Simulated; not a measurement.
# F7Ga2N2H2, r2SCAN: a self-consistent calculation at fixed positions

Program: an electronic-structure code (development build), plane waves with its own PAW datasets. The system is an isolated atom, molecule or cluster in a periodic box.

## Input

Lengths are in Å, energies in eV and positions fractional. Keys for the starting density, mixing and convergence are left out.

```yaml
crystal:
  lattice:
    - [12.782323, 0.0, 0.0]
    - [0.0, 12.786532, 0.0]
    - [0.0, 0.0, 12.868976]
  atoms:
    - { symbol: F, position: [0.698526482, 0.432152147, 0.456202103] }
    - { symbol: F, position: [0.556419783, 0.301374281, 0.535399797] }
    - { symbol: Ga, position: [0.559621724, 0.391444289, 0.417392662] }
    - { symbol: "N", position: [0.425066273, 0.349780344, 0.377964677] }
    - { symbol: H, position: [0.38601262, 0.409910154, 0.361614704] }
    - { symbol: F, position: [0.563652203, 0.670596688, 0.617078573] }
    - { symbol: F, position: [0.426247041, 0.698625719, 0.457351763] }
    - { symbol: Ga, position: [0.429161355, 0.606595388, 0.581957093] }
    - { symbol: F, position: [0.443211231, 0.523565322, 0.700556441] }
    - { symbol: F, position: [0.507071256, 0.504061636, 0.502561239] }
    - { symbol: "N", position: [0.301473518, 0.552366474, 0.545119959] }
    - { symbol: H, position: [0.305084975, 0.479353756, 0.553232501] }
    - { symbol: F, position: [0.567569572, 0.484742061, 0.299443559] }
kpoints:
  mp_grid: { grid: [1, 1, 1], shift: [0.0, 0.0, 0.0] }
magnetization:
  spin_polarized: false
scf:
  occupations: { method: gaussian, width: 0.0121 }
  lower_state_search: "off"
hamiltonian:
  pseudopotentials: { kind: paw }
  xc: r2scan
total_charge: 1
basis:
  ecutwfc: 500
```

## Result

- Free energy: -14026.4273 eV per cell, -1078.9559 eV per atom (its zero depends on the PAW datasets)
- Energy extrapolated to zero smearing: -14026.4205 eV per cell
- Valence electrons: 86
- k-points at the start of the run: 1
- Spin: not polarised

Electrons near each atom are the smooth valence density's integral over a sphere (radii in Å: F 0.96, Ga 1.40, N 1.02, H 0.66). The spheres may overlap, only waves up to 11 Å⁻¹ are summed, and the values aren't ionic charges.

| Atom | Electrons |
|---|---|
| F 1 | 6.52 |
| F 2 | 6.54 |
| Ga 3 | 12.81 |
| N 4 | 4.69 |
| H 5 | 1.11 |
| F 6 | 6.50 |
| F 7 | 6.51 |
| Ga 8 | 12.81 |
| F 9 | 6.56 |
| F 10 | 6.72 |
| N 11 | 4.73 |
| H 12 | 1.11 |
| F 13 | 6.53 |

Long-wave Fourier components of the smooth valence density, as its integral over the cell times exp(-iG·r), in electrons:

| h k l | d, Å | Re | Im |
|---|---|---|---|
| 0 0 1 | 12.869 | -67.2 | 0.23 |
| 0 1 0 | 12.787 | -62.8 | 0.83 |
| 1 0 0 | 12.782 | -70.3 | 0.65 |
| 0 1 1 | 9.070 | 33.5 | 0.16 |
| 0 1 -1 | 9.070 | 61.0 | -0.65 |
| 1 0 1 | 9.069 | 61.6 | -1.28 |
| 1 0 -1 | 9.069 | 46.0 | 0.12 |
| 1 1 0 | 9.040 | 61.5 | -1.88 |
| 1 -1 0 | 9.040 | 38.8 | 0.76 |
| 1 1 1 | 7.397 | -44.7 | 0.67 |
| 1 1 -1 | 7.397 | -50.0 | 1.78 |
| 1 -1 1 | 7.397 | -46.3 | 0.35 |
| 1 -1 -1 | 7.397 | -5.14 | -0.73 |
| 0 0 2 | 6.434 | 30.1 | -0.40 |

This state isn't known to be the ground state.
